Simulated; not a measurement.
# Ru2F2Bi2S4, a composed functional: a self-consistent calculation at fixed positions

Program: an electronic-structure code (development build), plane waves with its own PAW datasets. The cell is a known structure type with other elements put in, at an estimated volume. It was generated, and needn't be a real material.

## Input

Lengths are in Å, energies in eV and positions fractional. Keys for the starting density, mixing and convergence are left out.

```yaml
crystal:
  lattice:
    - [3.915706, 0.0, 0.0]
    - [0.0, 3.915706, 0.0]
    - [0.0, 0.0, 13.260987]
  atoms:
    - { symbol: Ru, position: [0.25, 0.25, 0.1025] }
    - { symbol: Ru, position: [0.75, 0.75, 0.8975] }
    - { symbol: F, position: [0.75, 0.25, 0.0] }
    - { symbol: F, position: [0.25, 0.75, 0.0] }
    - { symbol: Bi, position: [0.25, 0.25, 0.6286] }
    - { symbol: Bi, position: [0.75, 0.75, 0.3714] }
    - { symbol: S, position: [0.25, 0.25, 0.379] }
    - { symbol: S, position: [0.75, 0.75, 0.621] }
    - { symbol: S, position: [0.25, 0.25, 0.811] }
    - { symbol: S, position: [0.75, 0.75, 0.189] }
kpoints:
  mp_grid: { grid: [3, 3, 1], shift: [0, 0, 0] }
magnetization:
  spin_polarized: false
scf:
  occupations: { method: fermi_dirac }
hamiltonian:
  pseudopotentials: { kind: paw }
  xc: { preset: r2scan0, exx: 0.323 }
basis:
  ecutwfc: 500
```

## Result

The hybrid ran on the mesh above. Its free energy and density were then corrected to a 5×5×2 mesh, by adding the change that an r2SCAN run showed between the two meshes.

- Free energy: -41826.0806 eV per cell, -4182.6081 eV per atom (its zero depends on the PAW datasets)
- Valence electrons: 100
- k-points at the start of the run: 3
- Spin: not polarised

Electrons near each atom are the smooth valence density's integral over a sphere (radii in Å: Ru 1.40, F 0.96, Bi 1.40, S 1.32). The spheres may overlap, only waves up to 11 Å⁻¹ are summed, and the values aren't ionic charges.

| Atom | Electrons |
|---|---|
| Ru 1 | 14.27 |
| Ru 2 | 14.27 |
| F 3 | 6.72 |
| F 4 | 6.72 |
| Bi 5 | 12.74 |
| Bi 6 | 12.74 |
| S 7 | 5.36 |
| S 8 | 5.36 |
| S 9 | 5.28 |
| S 10 | 5.28 |

Long-wave Fourier components of the smooth valence density, as its integral over the cell times exp(-iG·r), in electrons:

| h k l | d, Å | Re | Im |
|---|---|---|---|
| 0 0 1 | 13.261 | 14.7 | 0.00 |
| 0 0 2 | 6.630 | 13.2 | 0.00 |
| 0 0 3 | 4.420 | 17.5 | 0.00 |
| 0 1 1 | 3.755 | 2.04 | 0.00 |
| 0 1 -1 | 3.755 | -2.04 | 0.00 |
| 1 0 1 | 3.755 | 2.04 | 0.00 |
| 1 0 -1 | 3.755 | -2.04 | 0.00 |
| 0 1 2 | 3.372 | -26.9 | 0.00 |
| 0 1 -2 | 3.372 | 26.9 | 0.00 |
| 1 0 2 | 3.372 | -26.9 | 0.00 |
| 1 0 -2 | 3.372 | 26.9 | 0.00 |
| 0 0 4 | 3.315 | -29.1 | 0.00 |
| 0 1 3 | 2.931 | -13.4 | 0.00 |
| 0 1 -3 | 2.931 | 13.4 | 0.00 |

This state isn't known to be the ground state.
